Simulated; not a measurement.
# Ru8Ga4K2, r2SCAN: a self-consistent calculation at fixed positions

Program: an electronic-structure code (development build), plane waves with its own PAW datasets. The cell is a known structure type with other elements put in, at an estimated volume. It was generated, and needn't be a real material.

## Input

Lengths are in Å, energies in eV and positions fractional. Keys for the starting density, mixing and convergence are left out.

```yaml
crystal:
  lattice:
    - [-4.04803681, 4.04803681, 3.90834551]
    - [4.04803681, -4.04803681, 3.90834551]
    - [4.04803681, 4.04803681, -3.90834551]
  atoms:
    - { symbol: Ru, position: [0.98457, 0.48457, 0.79966] }
    - { symbol: Ru, position: [0.48457, 0.68491, 0.5] }
    - { symbol: Ru, position: [0.68491, 0.18491, 0.20034] }
    - { symbol: Ru, position: [0.18491, 0.98457, 0.5] }
    - { symbol: Ru, position: [0.51543, 0.31509, 0.5] }
    - { symbol: Ru, position: [0.01543, 0.51543, 0.20034] }
    - { symbol: Ru, position: [0.81509, 0.01543, 0.5] }
    - { symbol: Ru, position: [0.31509, 0.81509, 0.79966] }
    - { symbol: Ga, position: [0.6466, 0.1466, 0.7932] }
    - { symbol: Ga, position: [0.1466, 0.3534, 0.5] }
    - { symbol: Ga, position: [0.3534, 0.8534, 0.2068] }
    - { symbol: Ga, position: [0.8534, 0.6466, 0.5] }
    - { symbol: K, position: [0.25, 0.25, 0.0] }
    - { symbol: K, position: [0.75, 0.75, 0.0] }
kpoints:
  mp_grid: { grid: [3, 3, 3], shift: [0.0, 0.0, 0.0] }
magnetization:
  spin_polarized: false
scf:
  occupations: { method: fermi_dirac }
  lower_state_search: "off"
hamiltonian:
  pseudopotentials: { kind: paw }
  xc: r2scan
basis:
  ecutwfc: 500
```

## Result

- Free energy: -65368.9899 eV per cell, -4669.2136 eV per atom (its zero depends on the PAW datasets)
- Energy extrapolated to zero smearing: -65368.7425 eV per cell
- Valence electrons: 198
- k-points at the start of the run: 6
- Spin: not polarised

Electrons near each atom are the smooth valence density's integral over a sphere (radii in Å: Ru 1.40, Ga 1.40, K 1.40). The spheres may overlap, only waves up to 11 Å⁻¹ are summed, and the values aren't ionic charges.

| Atom | Electrons |
|---|---|
| Ru 1 | 15.11 |
| Ru 2 | 15.11 |
| Ru 3 | 15.11 |
| Ru 4 | 15.11 |
| Ru 5 | 15.11 |
| Ru 6 | 15.11 |
| Ru 7 | 15.11 |
| Ru 8 | 15.11 |
| Ga 9 | 12.25 |
| Ga 10 | 12.25 |
| Ga 11 | 12.25 |
| Ga 12 | 12.25 |
| K 13 | 7.99 |
| K 14 | 7.99 |

Long-wave Fourier components of the smooth valence density, as its integral over the cell times exp(-iG·r), in electrons:

| h k l | d, Å | Re | Im |
|---|---|---|---|
| 0 0 1 | 5.725 | -40.3 | 0.00 |
| 1 -1 0 | 5.725 | -40.3 | 0.00 |
| 1 -1 1 | 4.048 | -28.1 | 0.00 |
| 1 -1 -1 | 4.048 | -28.1 | 0.00 |
| 1 1 -1 | 3.908 | -16.8 | 0.00 |
| 0 1 1 | 3.285 | -3.35 | 0.00 |
| 0 1 -2 | 3.285 | 3.35 | 0.00 |
| 1 0 1 | 3.285 | 3.35 | 0.00 |
| 1 0 -2 | 3.285 | -3.35 | 0.00 |
| 1 -2 0 | 3.285 | 3.35 | 0.00 |
| 1 -2 1 | 3.285 | -3.35 | 0.00 |
| 2 -1 0 | 3.285 | -3.35 | 0.00 |
| 2 -1 -1 | 3.285 | 3.35 | 0.00 |
| 0 2 -1 | 3.228 | -10.8 | 0.00 |

This state isn't known to be the ground state.
